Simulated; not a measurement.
# V2F6, revPBE with spin-orbit coupling: a self-consistent calculation at fixed positions

Program: an electronic-structure code (development build), plane waves with its own PAW datasets. The cell is a known structure type with other elements put in, at an estimated volume. It was generated, and needn't be a real material.

## Input

Lengths are in Å, energies in eV and positions fractional. Keys for the starting density, mixing and convergence are left out.

```yaml
crystal:
  lattice:
    - [4.905367, 0.0, 0.0]
    - [-2.452683, 4.248173, 0.0]
    - [-2.452683, 1.416058, 4.237877]
  atoms:
    - { symbol: V, position: [0.0, 0.0, 0.0], spin: 2, spin_axis: [-0.48119, 0.27782, 0.83143] }
    - { symbol: V, position: [0.5, 0.5, 0.5], spin: 2, spin_axis: [-0.48119, 0.27782, 0.83143] }
    - { symbol: F, position: [0.1424, 0.6425, 0.2499] }
    - { symbol: F, position: [0.3575, 0.25, 0.2499] }
    - { symbol: F, position: [0.75, 0.8576, 0.2499] }
    - { symbol: F, position: [0.8576, 0.3575, 0.7501] }
    - { symbol: F, position: [0.6425, 0.75, 0.7501] }
    - { symbol: F, position: [0.25, 0.1424, 0.7501] }
kpoints:
  mp_grid: { grid: [5, 5, 4], shift: [0.5, 0.5, 0.5] }
magnetization:
  noncollinear: true
  spin_orbit: true
scf:
  occupations: { method: fermi_dirac }
hamiltonian:
  pseudopotentials: { kind: paw_fr }
  xc: revpbe
basis:
  ecutwfc: 420
```

## Result

- Free energy: -10695.5035 eV per cell, -1336.9379 eV per atom (its zero depends on the PAW datasets)
- Energy extrapolated to zero smearing: -10695.4282 eV per cell
- Valence electrons: 68
- k-points at the start of the run: 50
- Spin: spinor wavefunctions
- Total spin moment of the cell: about (-1.9, 1.1, 3.3) μB

Electrons near each atom are the smooth valence density's integral over a sphere (radii in Å: V 1.40, F 0.96). The spheres may overlap, only waves up to 11 Å⁻¹ are summed, and the values aren't ionic charges. The spin moments are the program's own, under a smooth weight round each atom that overlaps its neighbours', so an atom can show some of a neighbour's spin and they needn't add up to the total.

| Atom | Electrons | Spin moment (x, y, z), μB |
|---|---|---|
| V 1 | 14.01 | -0.81, 0.47, 1.41 |
| V 2 | 14.00 | -0.82, 0.47, 1.41 |
| F 3 | 6.83 | -0.14, 0.08, 0.25 |
| F 4 | 6.83 | -0.14, 0.08, 0.25 |
| F 5 | 6.83 | -0.14, 0.08, 0.25 |
| F 6 | 6.83 | -0.14, 0.08, 0.25 |
| F 7 | 6.83 | -0.14, 0.08, 0.25 |
| F 8 | 6.83 | -0.14, 0.08, 0.25 |

Long-wave Fourier components of the smooth valence density, as its integral over the cell times exp(-iG·r), in electrons:

| h k l | d, Å | Re | Im |
|---|---|---|---|
| 0 0 1 | 4.238 | 0.02 | 0.00 |
| 0 1 1 | 3.532 | 24.8 | 0.00 |
| 1 0 -1 | 3.532 | 24.8 | 0.00 |
| 1 -1 0 | 3.532 | 24.8 | 0.00 |
| 1 0 1 | 2.545 | 9.07 | 0.00 |
| 0 1 -1 | 2.545 | 9.07 | 0.00 |
| 1 -1 -2 | 2.545 | 9.07 | 0.00 |
| 1 1 0 | 2.453 | 1.22 | 0.00 |
| 1 -2 -1 | 2.453 | 1.22 | 0.00 |
| 2 -1 -1 | 2.453 | 1.22 | 0.00 |
| 1 1 1 | 2.123 | 19.0 | 0.00 |
| 1 1 -1 | 2.123 | -19.0 | 0.00 |
| 1 -2 -2 | 2.123 | -19.0 | 0.00 |
| 2 -1 0 | 2.123 | -19.0 | 0.00 |

This state isn't known to be the ground state.
